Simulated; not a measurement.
# RbZn4As3, r2SCAN: a self-consistent calculation at fixed positions

Program: an electronic-structure code (development build), plane waves with its own PAW datasets. The cell is strained, with displaced atoms. It was generated, and needn't be a real material.

## Input

Lengths are in Å, energies in eV and positions fractional. Keys for the starting density, mixing and convergence are left out.

```yaml
crystal:
  lattice:
    - [4.337627, -0.018886, 0.019282]
    - [-0.018886, 4.240304, 0.041229]
    - [0.047864, 0.102347, 10.558656]
  atoms:
    - { symbol: Rb, position: [0.029244, 0.004959, 0.481651] }
    - { symbol: Zn, position: [0.985029, 0.520591, 0.156902] }
    - { symbol: Zn, position: [0.52653, 0.03268, 0.181445] }
    - { symbol: Zn, position: [0.070316, 0.437567, 0.825019] }
    - { symbol: Zn, position: [0.539, 0.01971, 0.84574] }
    - { symbol: As, position: [0.430171, 0.510469, 0.319474] }
    - { symbol: As, position: [0.503783, 0.523887, 0.724475] }
    - { symbol: As, position: [0.016614, 0.021928, 0.996569] }
kpoints:
  mp_grid: { grid: [4, 4, 2], shift: [0.5, 0.5, 0.0] }
magnetization:
  spin_polarized: false
scf:
  occupations: { method: fermi_dirac }
  lower_state_search: "off"
hamiltonian:
  pseudopotentials: { kind: paw }
  xc: r2scan
basis:
  ecutwfc: 500
```

## Result

- Free energy: -31176.4651 eV per cell, -3897.0581 eV per atom (its zero depends on the PAW datasets)
- Energy extrapolated to zero smearing: -31176.4648 eV per cell
- Valence electrons: 102
- k-points at the start of the run: 16
- Spin: not polarised

Electrons near each atom are the smooth valence density's integral over a sphere (radii in Å: Rb 1.40, Zn 1.40, As 1.40). The spheres may overlap, only waves up to 11 Å⁻¹ are summed, and the values aren't ionic charges.

| Atom | Electrons |
|---|---|
| Rb 1 | 7.48 |
| Zn 2 | 11.04 |
| Zn 3 | 11.04 |
| Zn 4 | 11.38 |
| Zn 5 | 11.24 |
| As 6 | 14.06 |
| As 7 | 14.29 |
| As 8 | 14.10 |

Long-wave Fourier components of the smooth valence density, as its integral over the cell times exp(-iG·r), in electrons:

| h k l | d, Å | Re | Im |
|---|---|---|---|
| 0 0 1 | 10.557 | 20.8 | 0.20 |
| 0 0 2 | 5.278 | -22.1 | 8.63 |
| 1 0 0 | 4.337 | -6.05 | -6.54 |
| 0 1 0 | 4.240 | -5.89 | -4.91 |
| 1 0 1 | 4.025 | 11.8 | 0.77 |
| 1 0 -1 | 3.999 | 13.8 | 4.22 |
| 0 1 1 | 3.961 | 15.5 | -6.41 |
| 0 1 -1 | 3.908 | 10.6 | -2.63 |
| 0 0 3 | 3.519 | -13.2 | -6.37 |
| 1 0 2 | 3.366 | 39.4 | -4.70 |
| 0 1 2 | 3.337 | 35.2 | -0.68 |
| 1 0 -2 | 3.336 | 25.6 | 6.57 |
| 0 1 -2 | 3.274 | 27.8 | -0.27 |
| 1 -1 0 | 3.046 | 2.60 | 11.1 |

This state isn't known to be the ground state.
